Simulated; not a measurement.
# LaBi, r2SCAN: a self-consistent calculation at fixed positions

Program: an electronic-structure code (development build), plane waves with its own PAW datasets. The cell matches entry 9008657 of the Crystallography Open Database, at 1.026 times its volume per atom.

## Input

Lengths are in Å, energies in eV and positions fractional. Keys for the starting density, mixing and convergence are left out.

```yaml
crystal:
  lattice:
    - [0.0, 3.310903, 3.310903]
    - [3.310903, 0.0, 3.310903]
    - [3.310903, 3.310903, 0.0]
  atoms:
    - { symbol: La, position: [0.0, 0.0, 0.0] }
    - { symbol: Bi, position: [0.5, 0.5, 0.5] }
kpoints:
  mp_grid: { grid: [5, 5, 5], shift: [0.0, 0.0, 0.0] }
magnetization:
  spin_polarized: false
scf:
  occupations: { method: fermi_dirac }
  lower_state_search: "off"
hamiltonian:
  pseudopotentials: { kind: paw }
  xc: r2scan
basis:
  ecutwfc: 500
```

## Result

- Free energy: -18678.3426 eV per cell, -9339.1713 eV per atom (its zero depends on the PAW datasets)
- Energy extrapolated to zero smearing: -18678.3364 eV per cell
- Valence electrons: 26
- k-points at the start of the run: 10
- Spin: not polarised

Electrons near each atom are the smooth valence density's integral over a sphere (radii in Å: La 1.40, Bi 1.40). The spheres may overlap, only waves up to 11 Å⁻¹ are summed, and the values aren't ionic charges.

| Atom | Electrons |
|---|---|
| La 1 | 8.13 |
| Bi 2 | 13.08 |

Long-wave Fourier components of the smooth valence density, as its integral over the cell times exp(-iG·r), in electrons:

| h k l | d, Å | Re | Im |
|---|---|---|---|
| 0 0 1 | 3.823 | -4.43 | 0.00 |
| 0 1 0 | 3.823 | -4.43 | 0.00 |
| 1 0 0 | 3.823 | -4.43 | 0.00 |
| 1 1 1 | 3.823 | -4.43 | 0.00 |
| 0 1 1 | 3.311 | 13.4 | 0.00 |
| 1 0 1 | 3.311 | 13.4 | 0.00 |
| 1 1 0 | 3.311 | 13.4 | 0.00 |
| 0 1 -1 | 2.341 | 8.00 | 0.00 |
| 1 0 -1 | 2.341 | 8.00 | 0.00 |
| 1 1 2 | 2.341 | 8.00 | 0.00 |
| 1 -1 0 | 2.341 | 8.00 | 0.00 |
| 1 2 1 | 2.341 | 8.00 | 0.00 |
| 2 1 1 | 2.341 | 8.00 | 0.00 |
| 1 1 -1 | 1.996 | -2.80 | 0.00 |

This state isn't known to be the ground state.
